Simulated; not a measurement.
# V2F6K2, PBE: a self-consistent calculation at fixed positions

Program: an electronic-structure code (development build), plane waves with its own PAW datasets. The cell is strained, with displaced atoms. It was generated, and needn't be a real material.

## Input

Lengths are in Å, energies in eV and positions fractional. Keys for the starting density, mixing and convergence are left out.

```yaml
crystal:
  lattice:
    - [8.205664, 0.097697, 0.04158]
    - [0.048848, 3.996719, 0.022144]
    - [0.02079, 0.022144, 4.059297]
  atoms:
    - { symbol: V, position: [0.254181, 0.506627, 0.50443] }
    - { symbol: V, position: [0.748047, 0.503246, 0.500077] }
    - { symbol: F, position: [0.251257, 0.504138, 0.004004] }
    - { symbol: F, position: [0.752758, 0.503988, 0.007678] }
    - { symbol: F, position: [0.998678, 0.510163, 0.500246] }
    - { symbol: F, position: [0.501241, 0.507595, 0.499718] }
    - { symbol: F, position: [0.253718, 0.01659, 0.49743] }
    - { symbol: F, position: [0.753771, 0.003228, 0.499741] }
    - { symbol: K, position: [0.004592, 0.002, 0.003053] }
    - { symbol: K, position: [0.499564, 0.99289, 6.2e-05] }
kpoints:
  mp_grid: { grid: [3, 5, 5], shift: [0.0, 0.5, 0.0] }
magnetization:
  spin_polarized: false
scf:
  occupations: { method: fermi_dirac }
  lower_state_search: "off"
hamiltonian:
  pseudopotentials: { kind: paw }
  xc: pbe
basis:
  ecutwfc: 420
```

## Result

- Free energy: -13757.2624 eV per cell, -1375.7262 eV per atom (its zero depends on the PAW datasets)
- Energy extrapolated to zero smearing: -13757.0535 eV per cell
- Valence electrons: 86
- k-points at the start of the run: 38
- Spin: not polarised

Electrons near each atom are the smooth valence density's integral over a sphere (radii in Å: V 1.40, F 0.96, K 1.40). The spheres may overlap, only waves up to 11 Å⁻¹ are summed, and the values aren't ionic charges.

| Atom | Electrons |
|---|---|
| V 1 | 12.63 |
| V 2 | 12.64 |
| F 3 | 6.74 |
| F 4 | 6.74 |
| F 5 | 6.73 |
| F 6 | 6.74 |
| F 7 | 6.76 |
| F 8 | 6.75 |
| K 9 | 7.85 |
| K 10 | 7.86 |

Long-wave Fourier components of the smooth valence density, as its integral over the cell times exp(-iG·r), in electrons:

| h k l | d, Å | Re | Im |
|---|---|---|---|
| 1 0 0 | 8.204 | -0.39 | -0.14 |
| 2 0 0 | 4.102 | -19.6 | 0.85 |
| 0 0 1 | 4.059 | -19.6 | -0.41 |
| 0 1 0 | 3.996 | -19.5 | 1.05 |
| 1 0 1 | 3.652 | 0.72 | -0.39 |
| 1 1 0 | 3.627 | 0.01 | -0.49 |
| 1 0 -1 | 3.624 | 0.10 | -0.19 |
| 1 -1 0 | 3.559 | 0.61 | -0.01 |
| 2 0 1 | 2.900 | 15.4 | -0.56 |
| 2 1 0 | 2.897 | 15.4 | 0.39 |
| 2 0 -1 | 2.871 | 15.2 | -0.88 |
| 0 1 1 | 2.863 | 15.2 | -0.03 |
| 0 1 -1 | 2.832 | 15.0 | 0.02 |
| 2 -1 0 | 2.828 | 15.0 | -0.89 |

This state isn't known to be the ground state.
